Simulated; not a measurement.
# Au2EuSi2, a composed functional: a self-consistent calculation at fixed positions

Program: an electronic-structure code (development build), plane waves with its own PAW datasets. The cell is a known structure type with other elements put in, then strained and with its atoms displaced. It was generated, and needn't be a real material.

## Input

Lengths are in Å, energies in eV and positions fractional. Keys for the starting density, mixing and convergence are left out.

```yaml
crystal:
  lattice:
    - [-0.032838, 4.218542, -0.007361]
    - [4.183241, -0.032838, 0.003686]
    - [2.070278, 2.102685, -5.685051]
  atoms:
    - { symbol: Au, position: [0.752529, 0.241707, 0.494185] }
    - { symbol: Au, position: [0.241683, 0.747603, 0.514596] }
    - { symbol: Eu, position: [0.014245, 0.99747, 0.003073] }
    - { symbol: Si, position: [0.370507, 0.371553, 0.2491] }
    - { symbol: Si, position: [0.628147, 0.622056, 0.759182] }
kpoints:
  mp_grid: { grid: [5, 5, 3], shift: [0.0, 0.5, 0.0] }
magnetization:
  spin_polarized: false
scf:
  occupations: { method: fermi_dirac }
  lower_state_search: "off"
hamiltonian:
  pseudopotentials: { kind: paw }
  xc:
    exchange: { pbe: { weight: 1.0, kappa: 0.517, mu: 0.2717 } }
    correlation: pbesol
basis:
  ecutwfc: 420
```

## Result

- Free energy: -36553.0125 eV per cell, -7310.6025 eV per atom (its zero depends on the PAW datasets)
- Energy extrapolated to zero smearing: -36552.6617 eV per cell
- Valence electrons: 63
- k-points at the start of the run: 38
- Spin: not polarised

Electrons near each atom are the smooth valence density's integral over a sphere (radii in Å: Au 1.40, Eu 1.40, Si 1.40). The spheres may overlap, only waves up to 11 Å⁻¹ are summed, and the values aren't ionic charges.

| Atom | Electrons |
|---|---|
| Au 1 | 18.03 |
| Au 2 | 18.03 |
| Eu 3 | 14.70 |
| Si 4 | 3.41 |
| Si 5 | 3.42 |

Long-wave Fourier components of the smooth valence density, as its integral over the cell times exp(-iG·r), in electrons:

| h k l | d, Å | Re | Im |
|---|---|---|---|
| 0 0 1 | 5.683 | -18.5 | 0.63 |
| 1 0 1 | 3.959 | 9.72 | -1.24 |
| 1 0 0 | 3.950 | 10.1 | -1.06 |
| 0 1 0 | 3.928 | 9.57 | 0.15 |
| 0 1 1 | 3.923 | 6.62 | -0.04 |
| 1 -1 0 | 2.994 | -11.7 | -0.68 |
| 1 1 1 | 2.947 | -11.7 | -1.44 |
| 0 0 2 | 2.842 | 29.3 | -1.47 |
| 1 0 2 | 2.824 | 8.03 | -1.14 |
| 1 0 -1 | 2.814 | 8.05 | -0.70 |
| 0 1 -1 | 2.811 | 11.2 | 0.43 |
| 0 1 2 | 2.806 | 13.4 | -0.31 |
| 1 -1 1 | 2.653 | 29.3 | -1.95 |
| 1 -1 -1 | 2.645 | 29.0 | -0.48 |

This state isn't known to be the ground state.
